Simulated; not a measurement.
# Sn2Si4, a composed functional: a self-consistent calculation at fixed positions

Program: an electronic-structure code (development build), plane waves with its own PAW datasets. The cell is a known structure type with other elements put in, then strained and with its atoms displaced. It was generated, and needn't be a real material.

## Input

Lengths are in Å, energies in eV and positions fractional. Keys for the starting density, mixing and convergence are left out.

```yaml
crystal:
  lattice:
    - [0.003517, 3.962282, 0.001932]
    - [3.958788, 0.003517, -0.002681]
    - [1.985793, 1.979555, -6.865521]
  atoms:
    - { symbol: Sn, position: [0.01843, 0.031183, 0.989045] }
    - { symbol: Sn, position: [0.779695, 0.250124, 0.505229] }
    - { symbol: Si, position: [0.415605, 0.428116, 0.153756] }
    - { symbol: Si, position: [0.195852, 0.649131, 0.657159] }
    - { symbol: Si, position: [0.360136, 0.866032, 0.299281] }
    - { symbol: Si, position: [0.613157, 0.579598, 0.830626] }
kpoints:
  mp_grid: { grid: [5, 5, 3], shift: [0.0, 0.0, 0.5] }
magnetization:
  spin_polarized: false
scf:
  occupations: { method: gaussian, width: 0.1547 }
  lower_state_search: "off"
hamiltonian:
  pseudopotentials: { kind: paw }
  xc: { exchange: rpw86, correlation: lda }
basis:
  ecutwfc: 420
```

## Result

- Free energy: -14902.6476 eV per cell, -2483.7746 eV per atom (its zero depends on the PAW datasets)
- Energy extrapolated to zero smearing: -14902.6241 eV per cell
- Valence electrons: 44
- k-points at the start of the run: 38
- Spin: not polarised

Electrons near each atom are the smooth valence density's integral over a sphere (radii in Å: Sn 1.40, Si 1.40). The spheres may overlap, only waves up to 11 Å⁻¹ are summed, and the values aren't ionic charges.

| Atom | Electrons |
|---|---|
| Sn 1 | 12.34 |
| Sn 2 | 12.28 |
| Si 3 | 3.89 |
| Si 4 | 3.64 |
| Si 5 | 3.75 |
| Si 6 | 3.79 |

Long-wave Fourier components of the smooth valence density, as its integral over the cell times exp(-iG·r), in electrons:

| h k l | d, Å | Re | Im |
|---|---|---|---|
| 0 0 1 | 6.865 | 0.61 | 1.04 |
| 1 0 0 | 3.808 | 7.85 | 5.49 |
| 1 0 1 | 3.806 | 4.25 | -6.72 |
| 0 1 1 | 3.805 | 7.05 | 5.03 |
| 0 1 0 | 3.803 | 6.34 | -8.65 |
| 0 0 2 | 3.433 | 14.7 | -0.03 |
| 1 0 -1 | 2.997 | 6.89 | -9.78 |
| 0 1 2 | 2.996 | 7.54 | -8.61 |
| 1 0 2 | 2.994 | 9.78 | 8.45 |
| 0 1 -1 | 2.992 | 7.53 | 6.60 |
| 1 1 1 | 2.803 | 0.00 | -0.12 |
| 1 -1 0 | 2.798 | 0.17 | 2.14 |
| 1 1 2 | 2.595 | 15.5 | -2.96 |
| 1 1 0 | 2.595 | 14.9 | -3.69 |

This state isn't known to be the ground state.
